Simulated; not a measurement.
# Cd4Tl4Y4, a composed functional: a self-consistent calculation at fixed positions

Program: an electronic-structure code (development build), plane waves with its own PAW datasets. The cell is a known structure type with other elements put in, then strained and with its atoms displaced. It was generated, and needn't be a real material.

## Input

Lengths are in Å, energies in eV and positions fractional. Keys for the starting density, mixing and convergence are left out.

```yaml
crystal:
  lattice:
    - [7.956731, -0.163109, 0.132847]
    - [-0.097443, 5.112995, 0.115389]
    - [0.138322, 0.201109, 8.583756]
  atoms:
    - { symbol: Cd, position: [0.841866, 0.740177, 0.407454] }
    - { symbol: Cd, position: [0.655878, 0.257661, 0.909922] }
    - { symbol: Cd, position: [0.34019, 0.760291, 0.081663] }
    - { symbol: Cd, position: [0.158895, 0.225542, 0.596775] }
    - { symbol: Tl, position: [0.491285, 0.752476, 0.668607] }
    - { symbol: Tl, position: [0.009603, 0.250686, 0.174385] }
    - { symbol: Tl, position: [0.002044, 0.766638, 0.82099] }
    - { symbol: Tl, position: [0.507665, 0.246055, 0.327458] }
    - { symbol: "Y", position: [0.701204, 0.763783, 0.093791] }
    - { symbol: "Y", position: [0.80092, 0.253836, 0.593646] }
    - { symbol: "Y", position: [0.194239, 0.731965, 0.400829] }
    - { symbol: "Y", position: [0.302305, 0.247449, 0.905229] }
kpoints:
  mp_grid: { grid: [3, 4, 2], shift: [0.5, 0.0, 0.5] }
magnetization:
  spin_polarized: false
scf:
  occupations: { method: gaussian, width: 0.0184 }
  lower_state_search: "off"
hamiltonian:
  pseudopotentials: { kind: paw }
  xc: { exchange: r2scan, correlation: pbe }
basis:
  ecutwfc: 500
```

## Result

- Free energy: -94334.4756 eV per cell, -7861.2063 eV per atom (its zero depends on the PAW datasets)
- Energy extrapolated to zero smearing: -94334.4745 eV per cell
- Valence electrons: 176
- k-points at the start of the run: 12
- Spin: not polarised

Electrons near each atom are the smooth valence density's integral over a sphere (radii in Å: Cd 1.40, Tl 1.40, Y 1.40). The spheres may overlap, only waves up to 11 Å⁻¹ are summed, and the values aren't ionic charges.

| Atom | Electrons |
|---|---|
| Cd 1 | 18.88 |
| Cd 2 | 18.87 |
| Cd 3 | 18.87 |
| Cd 4 | 18.86 |
| Tl 5 | 11.23 |
| Tl 6 | 11.23 |
| Tl 7 | 11.24 |
| Tl 8 | 11.22 |
| Y 9 | 8.78 |
| Y 10 | 8.80 |
| Y 11 | 8.79 |
| Y 12 | 8.82 |

Long-wave Fourier components of the smooth valence density, as its integral over the cell times exp(-iG·r), in electrons:

| h k l | d, Å | Re | Im |
|---|---|---|---|
| 0 0 1 | 8.573 | 0.46 | 1.06 |
| 1 0 0 | 7.949 | 0.20 | -1.08 |
| 1 0 1 | 5.931 | -20.2 | -1.79 |
| 1 0 -1 | 5.732 | -23.7 | -0.76 |
| 0 1 0 | 5.106 | 2.99 | 0.01 |
| 0 1 1 | 4.480 | 18.7 | 1.76 |
| 1 -1 0 | 4.378 | 0.17 | -4.22 |
| 0 1 -1 | 4.299 | -17.0 | -2.20 |
| 0 0 2 | 4.287 | 16.4 | 0.14 |
| 1 1 0 | 4.218 | 1.09 | -2.54 |
| 2 0 0 | 3.974 | -11.5 | -1.50 |
| 1 -1 -1 | 3.933 | -23.5 | -0.72 |
| 1 1 1 | 3.873 | 24.4 | 4.08 |
| 1 -1 1 | 3.865 | -21.6 | 3.11 |

This state isn't known to be the ground state.
